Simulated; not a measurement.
# RbNbO3, a composed functional: a self-consistent calculation at fixed positions

Program: an electronic-structure code (development build), plane waves with its own PAW datasets. The cell is strained, with displaced atoms. It was generated, and needn't be a real material.

## Input

Lengths are in Å, energies in eV and positions fractional. Keys for the starting density, mixing and convergence are left out.

```yaml
crystal:
  lattice:
    - [-4.00038, -0.010055, 0.016858]
    - [-0.019706, -2.945524, 2.970746]
    - [-0.005049, 2.946563, 2.971777]
  atoms:
    - { symbol: Rb, position: [0.999325, 0.0282, 0.031035] }
    - { symbol: Nb, position: [0.505693, 0.477612, 0.506262], spin: 1.0 }
    - { symbol: O, position: [0.002035, 0.532417, 0.55179] }
    - { symbol: O, position: [0.492837, 0.046693, 0.536846] }
    - { symbol: O, position: [0.498512, 0.534924, 0.058435] }
kpoints:
  mp_grid: { grid: [3, 3, 3], shift: [0, 0, 0] }
magnetization:
  spin_polarized: true
scf:
  occupations: { method: gaussian, width: 0.1112 }
hamiltonian:
  pseudopotentials: { kind: paw }
  xc:
    exchange: pbe
    correlation: pbe
    exx: { coeff: 0.111, omega: 0.316 }
basis:
  ecutwfc: 420
```

## Result

The hybrid ran on the mesh above. Its free energy and density were then corrected to a 5×4×4 mesh, by adding the change that a PBE run showed between the two meshes.

- Free energy: -9528.3206 eV per cell, -1905.6641 eV per atom (its zero depends on the PAW datasets)
- Valence electrons: 40
- k-points at the start of the run: 14
- Spin: collinear, with every site's spin moment under 0.01 μB

Electrons near each atom are the smooth valence density's integral over a sphere (radii in Å: Rb 1.40, Nb 1.40, O 0.95). The spheres may overlap, only waves up to 11 Å⁻¹ are summed, and the values aren't ionic charges.

| Atom | Electrons |
|---|---|
| Rb 1 | 7.56 |
| Nb 2 | 11.99 |
| O 3 | 5.74 |
| O 4 | 5.77 |
| O 5 | 5.72 |

Long-wave Fourier components of the smooth valence density, as the integral over the cell of the density times exp(-iG·r), in electrons:

| h k l | d, Å | Re | Im |
|---|---|---|---|
| 0 0 1 | 4.185 | -8.16 | 0.16 |
| 0 1 0 | 4.183 | -8.16 | -1.61 |
| 1 0 0 | 4.000 | -7.93 | -0.02 |
| 0 1 1 | 2.971 | 6.63 | 1.73 |
| 0 1 -1 | 2.946 | 5.99 | 1.40 |
| 1 1 0 | 2.905 | 5.97 | 1.16 |
| 1 0 1 | 2.895 | 6.25 | 1.02 |
| 1 0 -1 | 2.888 | 6.15 | -1.03 |
| 1 -1 0 | 2.878 | 5.90 | -1.76 |
| 1 1 1 | 2.395 | 7.38 | -7.19 |
| 1 1 -1 | 2.378 | 9.08 | 0.27 |
| 1 -1 -1 | 2.376 | 7.18 | 7.77 |
| 1 -1 1 | 2.366 | 9.06 | 0.41 |
| 0 0 2 | 2.092 | 13.8 | -6.73 |

This state isn't known to be the ground state.
